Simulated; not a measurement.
# Mg2In4S8, r2SCAN: a self-consistent calculation at fixed positions

Program: an electronic-structure code (development build), plane waves with its own PAW datasets. The cell is a slab in vacuum. It was generated, and needn't be a real material.

## Input

Lengths are in Å, energies in eV and positions fractional. Keys for the starting density, mixing and convergence are left out.

```yaml
crystal:
  lattice:
    - [7.4883, 0.0, 0.0]
    - [3.634797, 6.242218, 0.0]
    - [0.0, 0.0, 22.26138443]
  atoms:
    - { symbol: Mg, position: [0.274836, 0.238767, 0.55831395] }
    - { symbol: Mg, position: [0.585641, 0.577437, 0.61817289] }
    - { symbol: In, position: [0.747417, 0.735128, 0.44371916] }
    - { symbol: In, position: [0.731393, 0.235179, 0.45257858] }
    - { symbol: In, position: [0.22289, 0.737643, 0.45268606] }
    - { symbol: In, position: [0.90014, 0.924506, 0.5885569] }
    - { symbol: S, position: [0.426532, 0.40225, 0.38768537] }
    - { symbol: S, position: [0.067559, 0.602616, 0.51537524] }
    - { symbol: S, position: [0.864075, 0.403402, 0.38182711] }
    - { symbol: S, position: [0.887951, 0.91073, 0.38948338] }
    - { symbol: S, position: [0.395423, 0.884855, 0.38796825] }
    - { symbol: S, position: [0.057161, 0.04855, 0.51932205] }
    - { symbol: S, position: [0.56332, 0.581538, 0.51129035] }
    - { symbol: S, position: [0.587216, 0.067706, 0.52126858] }
kpoints:
  mp_grid: { grid: [3, 3, 1], shift: [0.0, 0.0, 0.0] }
magnetization:
  spin_polarized: false
scf:
  occupations: { method: fermi_dirac }
  lower_state_search: "off"
hamiltonian:
  pseudopotentials: { kind: paw }
  xc: r2scan
efield:
  axis: 3
  dipole_correction: true
basis:
  ecutwfc: 500
```

## Result

- Free energy: -33548.2260 eV per cell, -2396.3019 eV per atom (its zero depends on the PAW datasets)
- Energy extrapolated to zero smearing: -33548.0974 eV per cell
- Valence electrons: 120
- k-points at the start of the run: 5
- Spin: not polarised

Electrons near each atom are the smooth valence density's integral over a sphere (radii in Å: Mg 1.40, In 1.40, S 1.32). The spheres may overlap, only waves up to 11 Å⁻¹ are summed, and the values aren't ionic charges.

| Atom | Electrons |
|---|---|
| Mg 1 | 8.99 |
| Mg 2 | 8.71 |
| In 3 | 11.55 |
| In 4 | 11.67 |
| In 5 | 11.70 |
| In 6 | 11.50 |
| S 7 | 5.13 |
| S 8 | 5.52 |
| S 9 | 5.14 |
| S 10 | 5.42 |
| S 11 | 5.10 |
| S 12 | 5.51 |
| S 13 | 5.46 |
| S 14 | 5.54 |

Long-wave Fourier components of the smooth valence density, as its integral over the cell times exp(-iG·r), in electrons:

| h k l | d, Å | Re | Im |
|---|---|---|---|
| 0 0 1 | 22.261 | -105 | -8.10 |
| 0 0 2 | 11.131 | 68.6 | 12.6 |
| 0 0 3 | 7.420 | -26.6 | -12.4 |
| 1 0 0 | 6.471 | -0.42 | 16.3 |
| 1 1 0 | 6.372 | 15.8 | 7.91 |
| 0 1 0 | 6.242 | 2.73 | 13.7 |
| 1 0 1 | 6.214 | 0.96 | -13.2 |
| 1 0 -1 | 6.214 | -1.91 | -13.3 |
| 1 1 1 | 6.126 | -13.8 | -9.54 |
| 1 1 -1 | 6.126 | -12.9 | -7.10 |
| 0 1 1 | 6.010 | -1.93 | -10.3 |
| 0 1 -1 | 6.010 | -4.73 | -12.9 |
| 1 0 2 | 5.594 | -1.53 | 4.83 |
| 1 0 -2 | 5.594 | 6.36 | 6.58 |

This state isn't known to be the ground state.
